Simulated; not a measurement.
# CaSe, PBE: a self-consistent calculation at fixed positions

Program: an electronic-structure code (development build), plane waves with its own PAW datasets. The cell is a known structure type with other elements put in, at an estimated volume. It was generated, and needn't be a real material.

## Input

Lengths are in Å, energies in eV and positions fractional. Keys for the starting density, mixing and convergence are left out.

```yaml
crystal:
  lattice:
    - [0.0, 2.977138, 2.977138]
    - [2.977138, 0.0, 2.977138]
    - [2.977138, 2.977138, 0.0]
  atoms:
    - { symbol: Ca, position: [0.0, 0.0, 0.0] }
    - { symbol: Se, position: [0.5, 0.5, 0.5] }
kpoints:
  mp_grid: { grid: [5, 5, 5], shift: [0.0, 0.0, 0.0] }
magnetization:
  spin_polarized: false
scf:
  occupations: { method: methfessel_paxton, width: 0.0847 }
  lower_state_search: "off"
hamiltonian:
  pseudopotentials: { kind: paw }
  xc: pbe
basis:
  ecutwfc: 420
```

## Result

- Free energy: -7289.9996 eV per cell, -3644.9998 eV per atom (its zero depends on the PAW datasets)
- Energy extrapolated to zero smearing: -7289.9996 eV per cell
- Valence electrons: 26
- k-points at the start of the run: 10
- Spin: not polarised

Electrons near each atom are the smooth valence density's integral over a sphere (radii in Å: Ca 1.40, Se 1.40). The spheres may overlap, only waves up to 11 Å⁻¹ are summed, and the values aren't ionic charges.

| Atom | Electrons |
|---|---|
| Ca 1 | 8.41 |
| Se 2 | 15.17 |

Long-wave Fourier components of the smooth valence density, as its integral over the cell times exp(-iG·r), in electrons:

| h k l | d, Å | Re | Im |
|---|---|---|---|
| 0 1 0 | 3.438 | -5.69 | 0.00 |
| 1 0 0 | 3.438 | -5.69 | 0.00 |
| 0 0 1 | 3.438 | -5.69 | 0.00 |
| 1 1 1 | 3.438 | -5.69 | 0.00 |
| 0 1 1 | 2.977 | 16.5 | 0.00 |
| 1 0 1 | 2.977 | 16.5 | 0.00 |
| 1 1 0 | 2.977 | 16.5 | 0.00 |
| 0 1 -1 | 2.105 | 12.0 | 0.00 |
| 1 0 -1 | 2.105 | 12.0 | 0.00 |
| 1 1 2 | 2.105 | 12.0 | 0.00 |
| 1 2 1 | 2.105 | 12.0 | 0.00 |
| 1 -1 0 | 2.105 | 12.0 | 0.00 |
| 2 1 1 | 2.105 | 12.0 | 0.00 |
| 0 2 1 | 1.795 | -3.86 | 0.00 |

This state isn't known to be the ground state.
